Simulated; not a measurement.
# Li2PbSiS4, PBEsol: a self-consistent calculation at fixed positions

Program: an electronic-structure code (development build), plane waves with its own PAW datasets. The cell is a slab in vacuum. It was generated, and needn't be a real material.

## Input

Lengths are in Å, energies in eV and positions fractional. Keys for the starting density, mixing and convergence are left out.

```yaml
crystal:
  lattice:
    - [6.057483, 0.0, 0.0]
    - [-1.172056, 5.872626, 0.0]
    - [0.0, 0.0, 15.20594]
  atoms:
    - { symbol: Li, position: [0.598544, 0.077289, 0.102358] }
    - { symbol: Li, position: [0.087022, 0.594576, 0.105561] }
    - { symbol: Pb, position: [0.136175, 0.128624, 0.254285] }
    - { symbol: Si, position: [0.581265, 0.610025, 0.254043] }
    - { symbol: S, position: [0.250395, 0.250929, 0.061359] }
    - { symbol: S, position: [0.266726, 0.640658, 0.249955] }
    - { symbol: S, position: [0.75301, 0.762522, 0.136696] }
    - { symbol: S, position: [0.648863, 0.260691, 0.24748] }
kpoints:
  mp_grid: { grid: [3, 3, 1], shift: [0.5, 0.0, 0.0] }
magnetization:
  spin_polarized: false
scf:
  occupations: { method: fermi_dirac }
  lower_state_search: "off"
hamiltonian:
  pseudopotentials: { kind: paw }
  xc: pbesol
basis:
  ecutwfc: 420
```

## Result

- Free energy: -16325.1016 eV per cell, -2040.6377 eV per atom (its zero depends on the PAW datasets)
- Energy extrapolated to zero smearing: -16325.0615 eV per cell
- Valence electrons: 48
- k-points at the start of the run: 5
- Spin: not polarised

Electrons near each atom are the smooth valence density's integral over a sphere (radii in Å: Li 1.40, Pb 1.40, Si 1.40, S 1.32). The spheres may overlap, only waves up to 11 Å⁻¹ are summed, and the values aren't ionic charges.

| Atom | Electrons |
|---|---|
| Li 1 | 2.68 |
| Li 2 | 2.60 |
| Pb 3 | 11.77 |
| Si 4 | 3.83 |
| S 5 | 5.06 |
| S 6 | 5.48 |
| S 7 | 5.32 |
| S 8 | 5.26 |

Long-wave Fourier components of the smooth valence density, as its integral over the cell times exp(-iG·r), in electrons:

| h k l | d, Å | Re | Im |
|---|---|---|---|
| 0 0 1 | 15.206 | 13.5 | -39.0 |
| 0 0 2 | 7.603 | -21.7 | -13.5 |
| 1 0 0 | 5.940 | 1.78 | -8.22 |
| 0 1 0 | 5.873 | 2.81 | -7.63 |
| 1 0 1 | 5.533 | -6.28 | -2.89 |
| 1 0 -1 | 5.533 | 6.07 | 0.74 |
| 0 1 1 | 5.478 | -5.42 | -3.86 |
| 0 1 -1 | 5.478 | 5.76 | 1.47 |
| 0 0 3 | 5.069 | -3.09 | 11.3 |
| 1 0 2 | 4.681 | -0.06 | 3.97 |
| 1 0 -2 | 4.681 | -3.68 | 3.57 |
| 1 -1 0 | 4.657 | 10.5 | 0.66 |
| 0 1 2 | 4.648 | -0.76 | 3.12 |
| 0 1 -2 | 4.648 | -3.98 | 3.31 |

This state isn't known to be the ground state.
